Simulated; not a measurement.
# Bi2Ir4, a composed functional: a self-consistent calculation at fixed positions

Program: an electronic-structure code (development build), plane waves with its own PAW datasets. The cell is a known structure type with other elements put in, at an estimated volume. It was generated, and needn't be a real material.

## Input

Lengths are in Å, energies in eV and positions fractional. Keys for the starting density, mixing and convergence are left out.

```yaml
crystal:
  lattice:
    - [0.0, 3.78114172, 3.78114172]
    - [3.78114172, 0.0, 3.78114172]
    - [3.78114172, 3.78114172, 0.0]
  atoms:
    - { symbol: Bi, position: [0.0, 0.0, 0.0] }
    - { symbol: Bi, position: [0.25, 0.25, 0.25] }
    - { symbol: Ir, position: [0.625, 0.625, 0.625] }
    - { symbol: Ir, position: [0.125, 0.625, 0.625] }
    - { symbol: Ir, position: [0.625, 0.625, 0.125] }
    - { symbol: Ir, position: [0.625, 0.125, 0.625] }
kpoints:
  mp_grid: { grid: [4, 4, 4], shift: [0.0, 0.0, 0.0] }
magnetization:
  spin_polarized: false
scf:
  occupations: { method: fermi_dirac, width: 0.0135 }
  lower_state_search: "off"
hamiltonian:
  pseudopotentials: { kind: paw }
  xc: { exchange: { rpw86: 0.33, pbe: 0.67 }, correlation: lda }
basis:
  ecutwfc: 420
```

## Result

- Free energy: -73243.9069 eV per cell, -12207.3178 eV per atom (its zero depends on the PAW datasets)
- Energy extrapolated to zero smearing: -73243.9030 eV per cell
- Valence electrons: 98
- k-points at the start of the run: 8
- Spin: not polarised

Electrons near each atom are the smooth valence density's integral over a sphere (radii in Å: Bi 1.40, Ir 1.40). The spheres may overlap, only waves up to 11 Å⁻¹ are summed, and the values aren't ionic charges.

| Atom | Electrons |
|---|---|
| Bi 1 | 12.81 |
| Bi 2 | 12.81 |
| Ir 3 | 16.15 |
| Ir 4 | 16.15 |
| Ir 5 | 16.15 |
| Ir 6 | 16.15 |

Long-wave Fourier components of the smooth valence density, as its integral over the cell times exp(-iG·r), in electrons:

| h k l | d, Å | Re | Im |
|---|---|---|---|
| 1 1 1 | 4.366 | -7.79 | -7.79 |
| 0 0 1 | 4.366 | -7.79 | 7.79 |
| 0 1 0 | 4.366 | -7.79 | 7.79 |
| 1 0 0 | 4.366 | -7.79 | 7.79 |
| 1 1 2 | 2.674 | 13.6 | 0.00 |
| 1 -1 0 | 2.674 | 13.6 | 0.00 |
| 0 1 -1 | 2.674 | 13.6 | 0.00 |
| 1 0 -1 | 2.674 | 13.6 | 0.00 |
| 1 2 1 | 2.674 | 13.6 | 0.00 |
| 2 1 1 | 2.674 | 13.6 | 0.00 |
| 1 2 2 | 2.280 | 15.6 | -15.6 |
| 1 -1 1 | 2.280 | 15.6 | -15.6 |
| 1 -1 -1 | 2.280 | 15.6 | 15.6 |
| 2 1 2 | 2.280 | 15.6 | -15.6 |

This state isn't known to be the ground state.
